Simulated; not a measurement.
# In4Sr2As4, a composed functional: a self-consistent calculation at fixed positions

Program: an electronic-structure code (development build), plane waves with its own PAW datasets. The cell is strained, with displaced atoms. It was generated, and needn't be a real material.

## Input

Lengths are in Å, energies in eV and positions fractional. Keys for the starting density, mixing and convergence are left out.

```yaml
crystal:
  lattice:
    - [2.096203, 3.656649, -0.024386]
    - [-2.069313, 3.641124, -0.080207]
    - [0.239429, -0.259013, 18.227453]
  atoms:
    - { symbol: In, position: [0.333258, 0.354686, 0.180198] }
    - { symbol: In, position: [0.649825, 0.714455, 0.672726] }
    - { symbol: In, position: [0.305234, 0.390647, 0.323559] }
    - { symbol: In, position: [0.676537, 0.693777, 0.818851] }
    - { symbol: Sr, position: [0.976185, 0.01804, 0.997808] }
    - { symbol: Sr, position: [0.06947, 0.999952, 0.501172] }
    - { symbol: As, position: [0.367594, 0.314891, 0.605916] }
    - { symbol: As, position: [0.640564, 0.68802, 0.118208] }
    - { symbol: As, position: [0.324042, 0.343234, 0.880104] }
    - { symbol: As, position: [0.639651, 0.670127, 0.388773] }
kpoints:
  mp_grid: { grid: [3, 3, 1], shift: [0, 0, 0] }
magnetization:
  spin_polarized: false
scf:
  occupations: { method: cold, width: 0.1104 }
hamiltonian:
  pseudopotentials: { kind: paw }
  xc:
    exchange: pbe
    correlation: pbe
    exx: [{ coeff: 0.22, omega: 1.126 }, { coeff: 0.051 }]
basis:
  ecutwfc: 420
```

## Result

The hybrid ran on the mesh above. Its free energy and density were then corrected to a 5×5×1 mesh, by adding the change that a PBE run showed between the two meshes.

- Free energy: -48928.0337 eV per cell, -4892.8034 eV per atom (its zero depends on the PAW datasets)
- Valence electrons: 132
- k-points at the start of the run: 5
- Spin: not polarised

Electrons near each atom are the smooth valence density's integral over a sphere (radii in Å: In 1.40, Sr 1.40, As 1.40). The spheres may overlap, only waves up to 11 Å⁻¹ are summed, and the values aren't ionic charges.

| Atom | Electrons |
|---|---|
| In 1 | 11.56 |
| In 2 | 11.52 |
| In 3 | 11.55 |
| In 4 | 11.55 |
| Sr 5 | 8.01 |
| Sr 6 | 8.08 |
| As 7 | 14.21 |
| As 8 | 14.17 |
| As 9 | 14.20 |
| As 10 | 14.20 |

Long-wave Fourier components of the smooth valence density, as the integral over the cell of the density times exp(-iG·r), in electrons:

| h k l | d, Å | Re | Im |
|---|---|---|---|
| 0 0 1 | 18.217 | -2.17 | -0.18 |
| 0 0 2 | 9.108 | -3.85 | -0.09 |
| 0 0 3 | 6.072 | -4.00 | 1.40 |
| 0 0 4 | 4.554 | -43.6 | -2.21 |
| 1 1 0 | 3.648 | -27.3 | 0.79 |
| 0 0 5 | 3.643 | 5.16 | 1.42 |
| 1 0 0 | 3.629 | -33.0 | -3.50 |
| 0 1 0 | 3.604 | -26.4 | 4.15 |
| 1 1 -1 | 3.597 | -0.25 | 7.69 |
| 1 0 1 | 3.565 | -0.64 | 2.55 |
| 0 1 -1 | 3.561 | 0.00 | -5.99 |
| 1 1 1 | 3.557 | -1.05 | -2.64 |
| 1 0 -1 | 3.553 | 7.03 | 2.57 |
| 0 1 1 | 3.511 | 0.53 | 5.57 |

This state isn't known to be the ground state.
